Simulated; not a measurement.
# Pb2Ag2Br2O2, PBE: a self-consistent calculation at fixed positions

Program: an electronic-structure code (development build), plane waves with its own PAW datasets. The cell is strained, with displaced atoms. It was generated, and needn't be a real material.

## Input

Lengths are in Å, energies in eV and positions fractional. Keys for the starting density, mixing and convergence are left out.

```yaml
crystal:
  lattice:
    - [4.07232, 0.016564, 0.072035]
    - [0.016564, 3.922203, -0.127676]
    - [0.200307, -0.35503, 11.558989]
  atoms:
    - { symbol: Pb, position: [0.251021, 0.266788, 0.890733] }
    - { symbol: Pb, position: [0.765165, 0.752228, 0.108405] }
    - { symbol: Ag, position: [0.249798, 0.246488, 0.347805] }
    - { symbol: Ag, position: [0.753444, 0.758812, 0.659334] }
    - { symbol: Br, position: [0.269254, 0.271018, 0.597214] }
    - { symbol: Br, position: [0.756912, 0.758777, 0.404947] }
    - { symbol: O, position: [0.748061, 0.235027, 0.000108] }
    - { symbol: O, position: [0.240389, 0.735583, 0.002452] }
kpoints:
  mp_grid: { grid: [5, 5, 2], shift: [0.5, 0.0, 0.0] }
magnetization:
  spin_polarized: false
scf:
  occupations: { method: cold, width: 0.0179 }
  lower_state_search: "off"
hamiltonian:
  pseudopotentials: { kind: paw }
  xc: pbe
basis:
  ecutwfc: 420
```

## Result

- Free energy: -45694.5623 eV per cell, -5711.8203 eV per atom (its zero depends on the PAW datasets)
- Energy extrapolated to zero smearing: -45694.5623 eV per cell
- Valence electrons: 92
- k-points at the start of the run: 26
- Spin: not polarised

Electrons near each atom are the smooth valence density's integral over a sphere (radii in Å: Pb 1.40, Ag 1.40, Br 1.40, O 0.95). The spheres may overlap, only waves up to 11 Å⁻¹ are summed, and the values aren't ionic charges.

| Atom | Electrons |
|---|---|
| Pb 1 | 11.96 |
| Pb 2 | 11.96 |
| Ag 3 | 17.83 |
| Ag 4 | 17.82 |
| Br 5 | 6.06 |
| Br 6 | 6.06 |
| O 7 | 5.59 |
| O 8 | 5.62 |

Long-wave Fourier components of the smooth valence density, as its integral over the cell times exp(-iG·r), in electrons:

| h k l | d, Å | Re | Im |
|---|---|---|---|
| 0 0 1 | 11.536 | 1.01 | 0.49 |
| 0 0 2 | 5.768 | 7.21 | 0.35 |
| 1 0 0 | 4.070 | 1.07 | 0.00 |
| 0 1 0 | 3.916 | 0.05 | 0.07 |
| 1 0 1 | 3.882 | -6.93 | -0.23 |
| 0 0 3 | 3.845 | 32.2 | -2.29 |
| 1 0 -1 | 3.796 | 8.81 | 1.21 |
| 0 1 -1 | 3.782 | 6.82 | 1.24 |
| 0 1 1 | 3.639 | -8.74 | -0.10 |
| 1 0 2 | 3.383 | 35.2 | -1.48 |
| 0 1 -2 | 3.340 | -35.7 | -0.22 |
| 1 0 -2 | 3.272 | -34.2 | -0.41 |
| 0 1 2 | 3.148 | 33.3 | -1.60 |
| 0 0 4 | 2.884 | -26.0 | 1.27 |

This state isn't known to be the ground state.
